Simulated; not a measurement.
# Zr2Se2Ge2, r2SCAN: a self-consistent calculation at fixed positions

Program: an electronic-structure code (development build), plane waves with its own PAW datasets. The cell is a known structure type with other elements put in, at an estimated volume. It was generated, and needn't be a real material.

## Input

Lengths are in Å, energies in eV and positions fractional. Keys for the starting density, mixing and convergence are left out.

```yaml
crystal:
  lattice:
    - [3.727544, 0.0, 0.0]
    - [0.0, 3.727544, 0.0]
    - [0.0, 0.0, 8.243567]
  atoms:
    - { symbol: Zr, position: [0.0, 0.5, 0.276] }
    - { symbol: Zr, position: [0.5, 0.0, 0.724] }
    - { symbol: Se, position: [0.0, 0.5, 0.622] }
    - { symbol: Se, position: [0.5, 0.0, 0.378] }
    - { symbol: Ge, position: [0.0, 0.0, 0.0] }
    - { symbol: Ge, position: [0.5, 0.5, 0.0] }
kpoints:
  mp_grid: { grid: [5, 5, 3], shift: [0.0, 0.0, 0.5] }
magnetization:
  spin_polarized: false
scf:
  occupations: { method: fermi_dirac }
  lower_state_search: "off"
hamiltonian:
  pseudopotentials: { kind: paw }
  xc: r2scan
basis:
  ecutwfc: 500
```

## Result

- Free energy: -27959.0094 eV per cell, -4659.8349 eV per atom (its zero depends on the PAW datasets)
- Energy extrapolated to zero smearing: -27958.9718 eV per cell
- Valence electrons: 84
- k-points at the start of the run: 12
- Spin: not polarised

Electrons near each atom are the smooth valence density's integral over a sphere (radii in Å: Zr 1.40, Se 1.40, Ge 1.40). The spheres may overlap, only waves up to 11 Å⁻¹ are summed, and the values aren't ionic charges.

| Atom | Electrons |
|---|---|
| Zr 1 | 9.97 |
| Zr 2 | 9.97 |
| Se 3 | 15.33 |
| Se 4 | 15.33 |
| Ge 5 | 13.20 |
| Ge 6 | 13.20 |

Long-wave Fourier components of the smooth valence density, as its integral over the cell times exp(-iG·r), in electrons:

| h k l | d, Å | Re | Im |
|---|---|---|---|
| 0 0 1 | 8.244 | 1.20 | 0.00 |
| 0 0 2 | 4.122 | 8.50 | 0.00 |
| 0 1 1 | 3.397 | 0.00 | -3.07 |
| 0 1 -1 | 3.397 | 0.00 | 3.07 |
| 1 0 1 | 3.397 | 0.00 | 3.07 |
| 1 0 -1 | 3.397 | 0.00 | -3.07 |
| 0 1 2 | 2.765 | 0.00 | 17.3 |
| 0 1 -2 | 2.765 | 0.00 | -17.3 |
| 1 0 2 | 2.765 | 0.00 | -17.3 |
| 1 0 -2 | 2.765 | 0.00 | 17.3 |
| 0 0 3 | 2.748 | 36.7 | 0.00 |
| 1 1 0 | 2.636 | -12.0 | 0.00 |
| 1 -1 0 | 2.636 | -12.0 | 0.00 |
| 1 1 1 | 2.511 | 32.7 | 0.00 |

This state isn't known to be the ground state.
